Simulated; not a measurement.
# Na2Ir2O4, PBE: a self-consistent calculation at fixed positions

Program: an electronic-structure code (development build), plane waves with its own PAW datasets. The cell is a known structure type with other elements put in, then strained and with its atoms displaced. It was generated, and needn't be a real material.

## Input

Lengths are in Å, energies in eV and positions fractional. Keys for the starting density, mixing and convergence are left out.

```yaml
crystal:
  lattice:
    - [3.810602, -0.000412, -0.000776]
    - [1.905902, -5.562222, 0.000138]
    - [0.001133, 0.000526, -5.560583]
  atoms:
    - { symbol: Na, position: [0.316471, 0.371339, 0.745537] }
    - { symbol: Na, position: [0.721776, 0.620468, 0.26689] }
    - { symbol: Ir, position: [0.998358, 0.029369, 0.75951] }
    - { symbol: Ir, position: [0.024318, 0.964302, 0.245191] }
    - { symbol: O, position: [0.14278, 0.769066, 0.002558] }
    - { symbol: O, position: [0.883789, 0.240212, 0.507475] }
    - { symbol: O, position: [0.866415, 0.240348, 0.009404] }
    - { symbol: O, position: [0.108765, 0.775704, 0.515382] }
kpoints:
  mp_grid: { grid: [5, 3, 3], shift: [0.0, 0.5, 0.0] }
magnetization:
  spin_polarized: false
scf:
  occupations: { method: fermi_dirac }
  lower_state_search: "off"
hamiltonian:
  pseudopotentials: { kind: paw }
  xc: pbe
basis:
  ecutwfc: 420
```

## Result

- Free energy: -29108.0871 eV per cell, -3638.5109 eV per atom (its zero depends on the PAW datasets)
- Energy extrapolated to zero smearing: -29107.9769 eV per cell
- Valence electrons: 76
- k-points at the start of the run: 23
- Spin: not polarised

Electrons near each atom are the smooth valence density's integral over a sphere (radii in Å: Na 1.40, Ir 1.40, O 0.95). The spheres may overlap, only waves up to 11 Å⁻¹ are summed, and the values aren't ionic charges.

| Atom | Electrons |
|---|---|
| Na 1 | 8.42 |
| Na 2 | 8.40 |
| Ir 3 | 16.94 |
| Ir 4 | 16.97 |
| O 5 | 5.87 |
| O 6 | 5.75 |
| O 7 | 5.77 |
| O 8 | 5.80 |

Long-wave Fourier components of the smooth valence density, as its integral over the cell times exp(-iG·r), in electrons:

| h k l | d, Å | Re | Im |
|---|---|---|---|
| 0 1 0 | 5.562 | 18.9 | 0.12 |
| 0 0 1 | 5.561 | 0.21 | 0.40 |
| 0 1 -1 | 3.933 | -13.2 | -0.76 |
| 0 1 1 | 3.932 | 16.4 | -0.01 |
| 1 1 0 | 3.605 | 30.8 | -1.20 |
| 1 0 0 | 3.605 | 32.0 | -1.08 |
| 1 1 1 | 3.026 | -7.48 | 1.29 |
| 1 0 1 | 3.025 | 11.4 | -2.06 |
| 1 1 -1 | 3.025 | 11.7 | -1.05 |
| 1 0 -1 | 3.024 | -11.3 | 0.26 |
| 0 2 0 | 2.781 | 0.38 | 2.02 |
| 0 0 2 | 2.780 | -14.4 | -0.31 |
| 1 2 0 | 2.658 | 19.2 | -0.61 |
| 1 -1 0 | 2.657 | 17.0 | -3.48 |

This state isn't known to be the ground state.
